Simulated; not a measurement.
# Eu3Pt7B2, PBE: a self-consistent calculation at fixed positions

Program: an electronic-structure code (development build), plane waves with its own PAW datasets. The cell matches entry 4334423 of the Crystallography Open Database, at 0.976 times its volume per atom.

## Input

Lengths are in Å, energies in eV and positions fractional. Keys for the starting density, mixing and convergence are left out.

```yaml
crystal:
  lattice:
    - [5.503131, 0.0, 0.0]
    - [-2.751565, 4.765852, 0.0]
    - [-2.751565, 1.588614, 7.570785]
  atoms:
    - { symbol: Eu, position: [0.14405, 0.85595, 0.43215] }
    - { symbol: Eu, position: [0.85595, 0.14405, 0.56785] }
    - { symbol: Eu, position: [0.0, 0.0, 0.0] }
    - { symbol: Pt, position: [0.564, 0.436, 0.19626] }
    - { symbol: Pt, position: [0.564, 0.93174, 0.19626] }
    - { symbol: Pt, position: [0.06826, 0.436, 0.19626] }
    - { symbol: Pt, position: [0.436, 0.564, 0.80374] }
    - { symbol: Pt, position: [0.93174, 0.564, 0.80374] }
    - { symbol: Pt, position: [0.436, 0.06826, 0.80374] }
    - { symbol: Pt, position: [0.5, 0.5, 0.5] }
    - { symbol: B, position: [0.331, 0.669, 0.993] }
    - { symbol: B, position: [0.669, 0.331, 0.007] }
kpoints:
  mp_grid: { grid: [4, 4, 3], shift: [0.0, 0.0, 0.0] }
magnetization:
  spin_polarized: false
scf:
  occupations: { method: fermi_dirac }
  lower_state_search: "off"
hamiltonian:
  pseudopotentials: { kind: paw }
  xc: pbe
basis:
  ecutwfc: 420
```

## Result

- Free energy: -114263.2576 eV per cell, -9521.9381 eV per atom (its zero depends on the PAW datasets)
- Energy extrapolated to zero smearing: -114261.9747 eV per cell
- Valence electrons: 183
- k-points at the start of the run: 17
- Spin: not polarised

Electrons near each atom are the smooth valence density's integral over a sphere (radii in Å: Eu 1.40, Pt 1.40, B 1.15). The spheres may overlap, only waves up to 11 Å⁻¹ are summed, and the values aren't ionic charges.

| Atom | Electrons |
|---|---|
| Eu 1 | 14.79 |
| Eu 2 | 14.79 |
| Eu 3 | 14.86 |
| Pt 4 | 17.24 |
| Pt 5 | 17.24 |
| Pt 6 | 17.24 |
| Pt 7 | 17.24 |
| Pt 8 | 17.24 |
| Pt 9 | 17.24 |
| Pt 10 | 17.01 |
| B 11 | 3.27 |
| B 12 | 3.27 |

Long-wave Fourier components of the smooth valence density, as its integral over the cell times exp(-iG·r), in electrons:

| h k l | d, Å | Re | Im |
|---|---|---|---|
| 0 0 1 | 7.571 | 9.05 | 0.00 |
| 0 1 0 | 4.664 | -14.4 | 0.00 |
| 1 0 0 | 4.664 | -14.4 | 0.00 |
| 1 -1 -1 | 4.664 | -14.4 | 0.00 |
| 0 1 1 | 4.394 | 0.15 | 0.00 |
| 1 -1 0 | 4.394 | 0.15 | 0.00 |
| 1 0 -1 | 4.394 | 0.15 | 0.00 |
| 0 0 2 | 3.785 | -17.4 | 0.00 |
| 0 1 -1 | 3.650 | 3.47 | 0.00 |
| 1 0 1 | 3.650 | 3.47 | 0.00 |
| 1 -1 -2 | 3.650 | 3.48 | 0.00 |
| 0 1 2 | 3.288 | 4.65 | 0.00 |
| 1 0 -2 | 3.288 | 4.65 | 0.00 |
| 1 -1 1 | 3.288 | 4.65 | 0.00 |

This state isn't known to be the ground state.
